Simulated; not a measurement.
# Os2O4Ir, r2SCAN: a self-consistent calculation at fixed positions

Program: an electronic-structure code (development build), plane waves with its own PAW datasets. The cell is a crystal's, with a point defect. It was generated, and needn't be a real material.

## Input

Lengths are in Å, energies in eV and positions fractional. Keys for the starting density, mixing and convergence are left out.

```yaml
crystal:
  lattice:
    - [4.921015, -0.110523, 0.085472]
    - [-0.110523, 5.011896, -0.076624]
    - [0.059112, -0.052993, 3.338658]
  atoms:
    - { symbol: Os, position: [0.996224, 0.023789, 0.000795] }
    - { symbol: Os, position: [0.482959, 0.509483, 0.486834] }
    - { symbol: O, position: [0.320522, 0.305425, 0.026179] }
    - { symbol: O, position: [0.203228, 0.797022, 0.521096] }
    - { symbol: O, position: [0.677079, 0.716037, 0.001557] }
    - { symbol: O, position: [0.809063, 0.217256, 0.530309] }
    - { symbol: Ir, position: [0.034344, 0.537489, 0.260721] }
kpoints:
  mp_grid: { grid: [4, 4, 5], shift: [0.5, 0.0, 0.5] }
magnetization:
  spin_polarized: false
scf:
  occupations: { method: fermi_dirac }
  lower_state_search: "off"
hamiltonian:
  pseudopotentials: { kind: paw }
  xc: r2scan
basis:
  ecutwfc: 500
```

## Result

- Free energy: -37006.5393 eV per cell, -5286.6485 eV per atom (its zero depends on the PAW datasets)
- Energy extrapolated to zero smearing: -37006.4630 eV per cell
- Valence electrons: 73
- k-points at the start of the run: 40
- Spin: not polarised

Electrons near each atom are the smooth valence density's integral over a sphere (radii in Å: Os 1.40, O 0.95, Ir 1.40). The spheres may overlap, only waves up to 11 Å⁻¹ are summed, and the values aren't ionic charges.

| Atom | Electrons |
|---|---|
| Os 1 | 14.83 |
| Os 2 | 15.10 |
| O 3 | 5.78 |
| O 4 | 5.90 |
| O 5 | 5.67 |
| O 6 | 5.65 |
| Ir 7 | 16.98 |

Long-wave Fourier components of the smooth valence density, as its integral over the cell times exp(-iG·r), in electrons:

| h k l | d, Å | Re | Im |
|---|---|---|---|
| 0 1 0 | 5.006 | -13.7 | 2.19 |
| 1 0 0 | 4.915 | 12.2 | -4.11 |
| 1 -1 0 | 3.587 | 10.6 | 4.05 |
| 1 1 0 | 3.433 | 12.4 | 3.75 |
| 0 0 1 | 3.336 | -0.59 | -10.9 |
| 0 1 -1 | 2.815 | 11.2 | -11.7 |
| 1 0 1 | 2.805 | 6.97 | -6.12 |
| 0 1 1 | 2.739 | 14.4 | 8.35 |
| 1 0 -1 | 2.718 | 12.1 | 8.63 |
| 0 2 0 | 2.503 | 8.55 | -5.33 |
| 1 -1 1 | 2.501 | 14.1 | 6.27 |
| 2 0 0 | 2.458 | 10.8 | -1.12 |
| 1 1 1 | 2.396 | -8.15 | 7.33 |
| 1 1 -1 | 2.389 | -15.8 | -8.33 |

This state isn't known to be the ground state.
